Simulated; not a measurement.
# Cs2Ag2S4, CAM-B3LYP: a self-consistent calculation at fixed positions

Program: an electronic-structure code (development build), plane waves with its own PAW datasets. The cell is a known structure type with other elements put in, at an estimated volume. It was generated, and needn't be a real material.

## Input

Lengths are in Å, energies in eV and positions fractional. Keys for the starting density, mixing and convergence are left out.

```yaml
crystal:
  lattice:
    - [0.0, 4.278102, 0.0]
    - [9.300831, -2.139051, 0.0]
    - [0.0, 0.0, -5.560588]
  atoms:
    - { symbol: Cs, position: [0.583, 0.166, 0.75] }
    - { symbol: Cs, position: [0.417, 0.834, 0.25] }
    - { symbol: Ag, position: [0.2, 0.4, 0.25] }
    - { symbol: Ag, position: [0.8, 0.6, 0.75] }
    - { symbol: S, position: [0.929, 0.858, 0.75] }
    - { symbol: S, position: [0.071, 0.142, 0.25] }
    - { symbol: S, position: [0.22, 0.44, 0.75] }
    - { symbol: S, position: [0.78, 0.56, 0.25] }
kpoints:
  mp_grid: { grid: [3, 1, 2], shift: [0, 0, 0] }
magnetization:
  spin_polarized: false
scf:
  occupations: { method: fermi_dirac, width: 0.014 }
hamiltonian:
  pseudopotentials: { kind: paw }
  xc: cam_b3lyp
basis:
  ecutwfc: 420
```

## Result

The hybrid ran on the mesh above. Its free energy and density were then corrected to a 4×2×3 mesh, by adding the change that a BLYP run showed between the two meshes.

- Free energy: -30236.2241 eV per cell, -3779.5280 eV per atom (its zero depends on the PAW datasets)
- Valence electrons: 80
- k-points at the start of the run: 4
- Spin: not polarised

Electrons near each atom are the smooth valence density's integral over a sphere (radii in Å: Cs 1.40, Ag 1.40, S 1.32). The spheres may overlap, only waves up to 11 Å⁻¹ are summed, and the values aren't ionic charges.

| Atom | Electrons |
|---|---|
| Cs 1 | 6.71 |
| Cs 2 | 6.71 |
| Ag 3 | 18.00 |
| Ag 4 | 18.00 |
| S 5 | 5.14 |
| S 6 | 5.14 |
| S 7 | 5.12 |
| S 8 | 5.12 |

Long-wave Fourier components of the smooth valence density, as its integral over the cell times exp(-iG·r), in electrons:

| h k l | d, Å | Re | Im |
|---|---|---|---|
| 0 1 0 | 9.301 | -24.6 | 0.00 |
| 0 1 1 | 4.773 | -12.7 | 0.00 |
| 0 1 -1 | 4.773 | 12.7 | 0.00 |
| 0 2 0 | 4.650 | 8.61 | 0.00 |
| 1 0 0 | 4.169 | 9.52 | 0.00 |
| 1 -1 0 | 4.169 | 9.51 | 0.00 |
| 0 2 1 | 3.567 | 22.5 | 0.00 |
| 0 2 -1 | 3.567 | -22.5 | 0.00 |
| 1 1 0 | 3.521 | -24.5 | 0.00 |
| 1 -2 0 | 3.521 | -24.5 | 0.00 |
| 1 0 1 | 3.336 | -25.9 | 0.00 |
| 1 0 -1 | 3.336 | 25.9 | 0.00 |
| 1 -1 1 | 3.336 | 25.9 | 0.00 |
| 1 -1 -1 | 3.336 | -25.9 | 0.00 |

This state isn't known to be the ground state.
